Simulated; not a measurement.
# NS8SbBe, r2SCAN with spin-orbit coupling: a self-consistent calculation at fixed positions

Program: an electronic-structure code (development build), plane waves with its own PAW datasets. The cell is a crystal's, with a point defect. It was generated, and needn't be a real material.

## Input

Lengths are in Å, energies in eV and positions fractional. Keys for the starting density, mixing and convergence are left out.

```yaml
crystal:
  lattice:
    - [-0.006272, 0.003592, 6.916256]
    - [4.551989, -3.901762, 3.451977]
    - [4.570578, 3.916122, -3.460227]
  atoms:
    - { symbol: "N", position: [0.000787, 0.500337, 0.502037] }
    - { symbol: S, position: [0.173915, 0.319309, 0.674006] }
    - { symbol: S, position: [0.821979, 0.675788, 0.32411] }
    - { symbol: S, position: [0.29942, 0.702399, 0.298186] }
    - { symbol: S, position: [0.699471, 0.290947, 0.6943] }
    - { symbol: Sb, position: [0.002977, 0.997772, 0.994898] }
    - { symbol: S, position: [0.240631, 0.17784, 0.172292] }
    - { symbol: S, position: [0.233989, 0.824029, 0.824465] }
    - { symbol: S, position: [0.760138, 0.181826, 0.188451] }
    - { symbol: S, position: [0.752782, 0.824044, 0.814259] }
    - { symbol: Be, position: [0.270973, 0.02847, 0.465408] }
kpoints:
  mp_grid: { grid: [4, 3, 3], shift: [0.5, 0.0, 0.5] }
magnetization:
  noncollinear: true
  spin_orbit: true
scf:
  occupations: { method: fermi_dirac }
hamiltonian:
  pseudopotentials: { kind: paw_fr }
  xc: r2scan
total_charge: 1
basis:
  ecutwfc: 500
```

## Result

- Free energy: -14205.5058 eV per cell, -1291.4096 eV per atom (its zero depends on the PAW datasets)
- Energy extrapolated to zero smearing: -14205.3222 eV per cell
- Valence electrons: 69
- k-points at the start of the run: 18
- Spin: spinor wavefunctions, with every site's spin moment under 0.01 μB

Electrons near each atom are the smooth valence density's integral over a sphere (radii in Å: N 1.02, S 1.32, Sb 1.40, Be 1.31). The spheres may overlap, only waves up to 11 Å⁻¹ are summed, and the values aren't ionic charges.

| Atom | Electrons |
|---|---|
| N 1 | 5.88 |
| S 2 | 6.35 |
| S 3 | 6.21 |
| S 4 | 5.16 |
| S 5 | 5.03 |
| Sb 6 | 13.71 |
| S 7 | 5.22 |
| S 8 | 5.17 |
| S 9 | 5.03 |
| S 10 | 5.11 |
| Be 11 | 1.46 |

Long-wave Fourier components of the smooth valence density, as its integral over the cell times exp(-iG·r), in electrons:

| h k l | d, Å | Re | Im |
|---|---|---|---|
| 0 0 1 | 5.947 | 7.80 | 0.06 |
| 0 1 0 | 5.929 | 11.2 | -0.29 |
| 1 0 -1 | 5.516 | 9.20 | -0.45 |
| 1 1 0 | 5.507 | 8.45 | -1.33 |
| 1 0 0 | 5.184 | 18.4 | -1.36 |
| 1 1 -1 | 5.178 | 19.2 | 0.67 |
| 0 1 1 | 4.561 | 20.2 | 1.04 |
| 0 1 -1 | 3.911 | 18.0 | 0.00 |
| 2 1 -1 | 3.458 | 13.5 | -1.07 |
| 1 0 -2 | 3.429 | 13.3 | -1.79 |
| 1 1 1 | 3.426 | 13.3 | 0.23 |
| 1 -1 -1 | 3.423 | 14.0 | -0.52 |
| 1 2 0 | 3.417 | 13.5 | -0.44 |
| 1 0 1 | 3.193 | 4.57 | 0.17 |

A later search on this cell and these settings reached a lower state, so the state above isn't the ground state.
